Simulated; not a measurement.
# Ge11O24, r2SCAN: a self-consistent calculation at fixed positions

Program: an electronic-structure code (development build), plane waves with its own PAW datasets. The cell is a crystal's, with a point defect. It was generated, and needn't be a real material.

## Input

Lengths are in Å, energies in eV and positions fractional. Keys for the starting density, mixing and convergence are left out.

```yaml
crystal:
  lattice:
    - [4.39656373, 4.39656373, 0.0]
    - [-4.39656373, 4.39656373, 0.0]
    - [0.0, 0.0, 8.70519618]
  atoms:
    - { symbol: Ge, position: [0.0, 0.0, 0.333333333] }
    - { symbol: Ge, position: [0.0, 0.0, 0.666666667] }
    - { symbol: Ge, position: [0.5, 0.5, 0.0] }
    - { symbol: Ge, position: [0.5, 0.5, 0.333333333] }
    - { symbol: Ge, position: [0.5, 0.5, 0.666666667] }
    - { symbol: Ge, position: [0.5, 0.0, 0.166666667] }
    - { symbol: Ge, position: [0.5, 0.0, 0.5] }
    - { symbol: Ge, position: [0.5, 0.0, 0.833333333] }
    - { symbol: Ge, position: [0.0, 0.5, 0.166666667] }
    - { symbol: Ge, position: [0.0, 0.5, 0.5] }
    - { symbol: Ge, position: [0.0, 0.5, 0.833333333] }
    - { symbol: O, position: [0.304, 0.0, 0.0], spin: 0.6667 }
    - { symbol: O, position: [0.304, 0.0, 0.333333333] }
    - { symbol: O, position: [0.304, 0.0, 0.666666667] }
    - { symbol: O, position: [0.804, 0.5, 0.0] }
    - { symbol: O, position: [0.804, 0.5, 0.333333333] }
    - { symbol: O, position: [0.804, 0.5, 0.666666667] }
    - { symbol: O, position: [0.696, 0.0, 0.0], spin: 0.6667 }
    - { symbol: O, position: [0.696, 0.0, 0.333333333] }
    - { symbol: O, position: [0.696, 0.0, 0.666666667] }
    - { symbol: O, position: [0.196, 0.5, 0.0] }
    - { symbol: O, position: [0.196, 0.5, 0.333333333] }
    - { symbol: O, position: [0.196, 0.5, 0.666666667] }
    - { symbol: O, position: [0.5, 0.696, 0.166666667] }
    - { symbol: O, position: [0.5, 0.696, 0.5] }
    - { symbol: O, position: [0.5, 0.696, 0.833333333] }
    - { symbol: O, position: [0.0, 0.196, 0.166666667], spin: 0.6667 }
    - { symbol: O, position: [0.0, 0.196, 0.5] }
    - { symbol: O, position: [0.0, 0.196, 0.833333333], spin: 0.6667 }
    - { symbol: O, position: [0.5, 0.304, 0.166666667] }
    - { symbol: O, position: [0.5, 0.304, 0.5] }
    - { symbol: O, position: [0.5, 0.304, 0.833333333] }
    - { symbol: O, position: [0.0, 0.804, 0.166666667], spin: 0.6667 }
    - { symbol: O, position: [0.0, 0.804, 0.5] }
    - { symbol: O, position: [0.0, 0.804, 0.833333333], spin: 0.6667 }
kpoints:
  mp_grid: { grid: [3, 3, 2], shift: [0.0, 0.0, 0.0] }
magnetization:
  spin_polarized: true
scf:
  occupations: { method: gaussian, width: 0.0542 }
hamiltonian:
  pseudopotentials: { kind: paw }
  xc: r2scan
basis:
  ecutwfc: 500
```

## Result

- Free energy: -60968.2824 eV per cell, -1741.9509 eV per atom (its zero depends on the PAW datasets)
- Energy extrapolated to zero smearing: -60968.2772 eV per cell
- Valence electrons: 298
- k-points at the start of the run: 8
- Spin: collinear

Electrons near each atom are the smooth valence density's integral over a sphere (radii in Å: Ge 1.40, O 0.95). The spheres may overlap, only waves up to 11 Å⁻¹ are summed, and the values aren't ionic charges. The spin moments are the program's own, from other spheres that don't overlap.

| Atom | Electrons | Spin moment, μB |
|---|---|---|
| Ge 1 | 14.43 | -0.01 |
| Ge 2 | 14.43 | -0.01 |
| Ge 3 | 14.42 | 0.00 |
| Ge 4 | 14.43 | 0.00 |
| Ge 5 | 14.43 | 0.00 |
| Ge 6 | 14.43 | -0.01 |
| Ge 7 | 14.42 | 0.00 |
| Ge 8 | 14.43 | -0.01 |
| Ge 9 | 14.44 | -0.01 |
| Ge 10 | 14.43 | 0.00 |
| Ge 11 | 14.44 | -0.01 |
| O 12 | 5.60 | 0.50 |
| O 13 | 5.85 | 0.04 |
| O 14 | 5.85 | 0.04 |
| O 15 | 5.84 | 0.05 |
| O 16 | 5.85 | 0.04 |
| O 17 | 5.85 | 0.04 |
| O 18 | 5.60 | 0.50 |
| O 19 | 5.85 | 0.04 |
| O 20 | 5.85 | 0.04 |
| O 21 | 5.84 | 0.05 |
| O 22 | 5.85 | 0.04 |
| O 23 | 5.85 | 0.04 |
| O 24 | 5.86 | 0.01 |
| O 25 | 5.86 | 0.01 |
| O 26 | 5.86 | 0.01 |
| O 27 | 5.58 | 0.55 |
| O 28 | 5.86 | 0.00 |
| O 29 | 5.58 | 0.55 |
| O 30 | 5.86 | 0.01 |
| O 31 | 5.86 | 0.01 |
| O 32 | 5.86 | 0.01 |
| O 33 | 5.58 | 0.55 |
| O 34 | 5.86 | 0.00 |
| O 35 | 5.58 | 0.55 |

Long-wave Fourier components of the smooth valence density, as its integral over the cell times exp(-iG·r), in electrons:

| h k l | d, Å | Re | Im |
|---|---|---|---|
| 0 0 1 | 8.705 | -13.0 | 0.00 |
| 0 1 0 | 6.218 | -12.4 | 0.00 |
| 1 0 0 | 6.218 | -12.4 | 0.00 |
| 0 1 1 | 5.060 | -11.7 | 0.00 |
| 0 1 -1 | 5.060 | -11.7 | 0.00 |
| 1 0 1 | 5.060 | -11.7 | 0.00 |
| 1 0 -1 | 5.060 | -11.7 | 0.00 |
| 1 1 0 | 4.397 | -11.2 | 0.00 |
| 1 -1 0 | 4.397 | -11.2 | 0.00 |
| 0 0 2 | 4.353 | -10.9 | 0.00 |
| 1 1 1 | 3.924 | -10.7 | 0.00 |
| 1 1 -1 | 3.924 | -10.7 | 0.00 |
| 1 -1 1 | 3.924 | -10.7 | 0.00 |
| 1 -1 -1 | 3.924 | -10.7 | 0.00 |

This state isn't known to be the ground state.
